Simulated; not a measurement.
# Ga9Ru3Tm3, RPBE: a self-consistent calculation at fixed positions

Program: an electronic-structure code (development build), plane waves with its own PAW datasets. The cell is strained, with displaced atoms. It was generated, and needn't be a real material.

## Input

Lengths are in Å, energies in eV and positions fractional. Keys for the starting density, mixing and convergence are left out.

```yaml
crystal:
  lattice:
    - [6.194933, 0.097096, -0.038336]
    - [0.097096, 6.182424, -0.109253]
    - [-0.038336, -0.109253, 6.27082]
  atoms:
    - { symbol: Ga, position: [0.499209, 0.485831, 0.484433] }
    - { symbol: Ga, position: [0.17874, 0.228487, 0.227133] }
    - { symbol: Ga, position: [0.799607, 0.218241, 0.183653] }
    - { symbol: Ga, position: [0.774153, 0.797279, 0.200718] }
    - { symbol: Ga, position: [0.203696, 0.794971, 0.198479] }
    - { symbol: Ga, position: [0.180588, 0.786209, 0.791144] }
    - { symbol: Ga, position: [0.773262, 0.771171, 0.780288] }
    - { symbol: Ga, position: [0.791685, 0.226673, 0.789111] }
    - { symbol: Ga, position: [0.216009, 0.212351, 0.794347] }
    - { symbol: Ru, position: [0.464144, 0.009818, 0.984969] }
    - { symbol: Ru, position: [0.018468, 0.517921, 0.027642] }
    - { symbol: Ru, position: [0.016924, 0.974847, 0.490228] }
    - { symbol: Tm, position: [0.002365, 0.509018, 0.515184] }
    - { symbol: Tm, position: [0.513371, 0.998049, 0.459636] }
    - { symbol: Tm, position: [0.527429, 0.496825, 0.971483] }
kpoints:
  mp_grid: { grid: [3, 3, 3], shift: [0.5, 0.5, 0.5] }
magnetization:
  spin_polarized: false
scf:
  occupations: { method: gaussian, width: 0.0281 }
  lower_state_search: "off"
hamiltonian:
  pseudopotentials: { kind: paw }
  xc: rpbe
basis:
  ecutwfc: 420
```

## Result

- Free energy: -90527.5855 eV per cell, -6035.1724 eV per atom (its zero depends on the PAW datasets)
- Energy extrapolated to zero smearing: -90527.5753 eV per cell
- Valence electrons: 234
- k-points at the start of the run: 14
- Spin: not polarised

Electrons near each atom are the smooth valence density's integral over a sphere (radii in Å: Ga 1.40, Ru 1.40, Tm 1.40). The spheres may overlap, only waves up to 11 Å⁻¹ are summed, and the values aren't ionic charges.

| Atom | Electrons |
|---|---|
| Ga 1 | 11.96 |
| Ga 2 | 12.56 |
| Ga 3 | 12.45 |
| Ga 4 | 12.51 |
| Ga 5 | 12.66 |
| Ga 6 | 12.59 |
| Ga 7 | 12.40 |
| Ga 8 | 12.35 |
| Ga 9 | 12.50 |
| Ru 10 | 15.44 |
| Ru 11 | 15.60 |
| Ru 12 | 15.41 |
| Tm 13 | 21.21 |
| Tm 14 | 21.09 |
| Tm 15 | 21.21 |

Long-wave Fourier components of the smooth valence density, as its integral over the cell times exp(-iG·r), in electrons:

| h k l | d, Å | Re | Im |
|---|---|---|---|
| 0 0 1 | 6.268 | 7.03 | -1.77 |
| 1 0 0 | 6.192 | 8.30 | 0.40 |
| 0 1 0 | 6.177 | 0.96 | 2.34 |
| 0 1 -1 | 4.478 | -14.4 | 5.64 |
| 1 1 0 | 4.443 | -16.6 | -0.81 |
| 1 0 -1 | 4.431 | -13.3 | 2.07 |
| 1 0 1 | 4.380 | -15.5 | -0.17 |
| 0 1 1 | 4.325 | -15.0 | -9.99 |
| 1 -1 0 | 4.307 | -15.2 | -8.73 |
| 1 1 -1 | 3.683 | 12.1 | -10.6 |
| 1 -1 1 | 3.577 | 14.2 | 1.89 |
| 1 1 1 | 3.569 | 11.6 | -1.97 |
| 1 -1 -1 | 3.523 | -0.37 | -8.12 |
| 0 0 2 | 3.134 | 20.6 | 8.81 |

This state isn't known to be the ground state.
